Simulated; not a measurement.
# Tb4In2Sb4, PBE: a self-consistent calculation at fixed positions

Program: an electronic-structure code (development build), plane waves with its own PAW datasets. The cell is a known structure type with other elements put in, at an estimated volume. It was generated, and needn't be a real material.

## Input

Lengths are in Å, energies in eV and positions fractional. Keys for the starting density, mixing and convergence are left out.

```yaml
crystal:
  lattice:
    - [7.674181, 0.0, 0.0]
    - [0.0, 7.674181, 0.0]
    - [0.0, 0.0, 4.403114]
  atoms:
    - { symbol: Tb, position: [0.17836, 0.67836, 0.5] }
    - { symbol: Tb, position: [0.32164, 0.17836, 0.5] }
    - { symbol: Tb, position: [0.82164, 0.32164, 0.5] }
    - { symbol: Tb, position: [0.67836, 0.82164, 0.5] }
    - { symbol: In, position: [0.0, 0.0, 0.0] }
    - { symbol: In, position: [0.5, 0.5, 0.0] }
    - { symbol: Sb, position: [0.37868, 0.87868, 0.0] }
    - { symbol: Sb, position: [0.12132, 0.37868, 0.0] }
    - { symbol: Sb, position: [0.62132, 0.12132, 0.0] }
    - { symbol: Sb, position: [0.87868, 0.62132, 0.0] }
kpoints:
  mp_grid: { grid: [3, 3, 4], shift: [0.0, 0.0, 0.0] }
magnetization:
  spin_polarized: false
scf:
  occupations: { method: fermi_dirac }
  lower_state_search: "off"
hamiltonian:
  pseudopotentials: { kind: paw }
  xc: pbe
basis:
  ecutwfc: 420
```

## Result

- Free energy: -76895.0246 eV per cell, -7689.5025 eV per atom (its zero depends on the PAW datasets)
- Energy extrapolated to zero smearing: -76893.3777 eV per cell
- Valence electrons: 162
- k-points at the start of the run: 9
- Spin: not polarised

Electrons near each atom are the smooth valence density's integral over a sphere (radii in Å: Tb 1.40, In 1.40, Sb 1.40). The spheres may overlap, only waves up to 11 Å⁻¹ are summed, and the values aren't ionic charges.

| Atom | Electrons |
|---|---|
| Tb 1 | 16.92 |
| Tb 2 | 16.92 |
| Tb 3 | 16.92 |
| Tb 4 | 16.92 |
| In 5 | 11.47 |
| In 6 | 11.47 |
| Sb 7 | 13.35 |
| Sb 8 | 13.35 |
| Sb 9 | 13.35 |
| Sb 10 | 13.35 |

Long-wave Fourier components of the smooth valence density, as its integral over the cell times exp(-iG·r), in electrons:

| h k l | d, Å | Re | Im |
|---|---|---|---|
| 1 1 0 | 5.426 | -16.6 | 0.00 |
| 1 -1 0 | 5.426 | -16.6 | 0.00 |
| 0 0 1 | 4.403 | 6.68 | 0.00 |
| 0 2 0 | 3.837 | -13.8 | 0.00 |
| 2 0 0 | 3.837 | -13.8 | 0.00 |
| 1 2 0 | 3.432 | -8.80 | 0.00 |
| 1 -2 0 | 3.432 | 8.80 | 0.00 |
| 2 1 0 | 3.432 | 8.80 | 0.00 |
| 2 -1 0 | 3.432 | -8.80 | 0.00 |
| 1 1 1 | 3.419 | 5.89 | 0.00 |
| 1 1 -1 | 3.419 | 5.89 | 0.00 |
| 1 -1 1 | 3.419 | 5.89 | 0.00 |
| 1 -1 -1 | 3.419 | 5.89 | 0.00 |
| 0 2 1 | 2.893 | 44.2 | 0.00 |

This state isn't known to be the ground state.
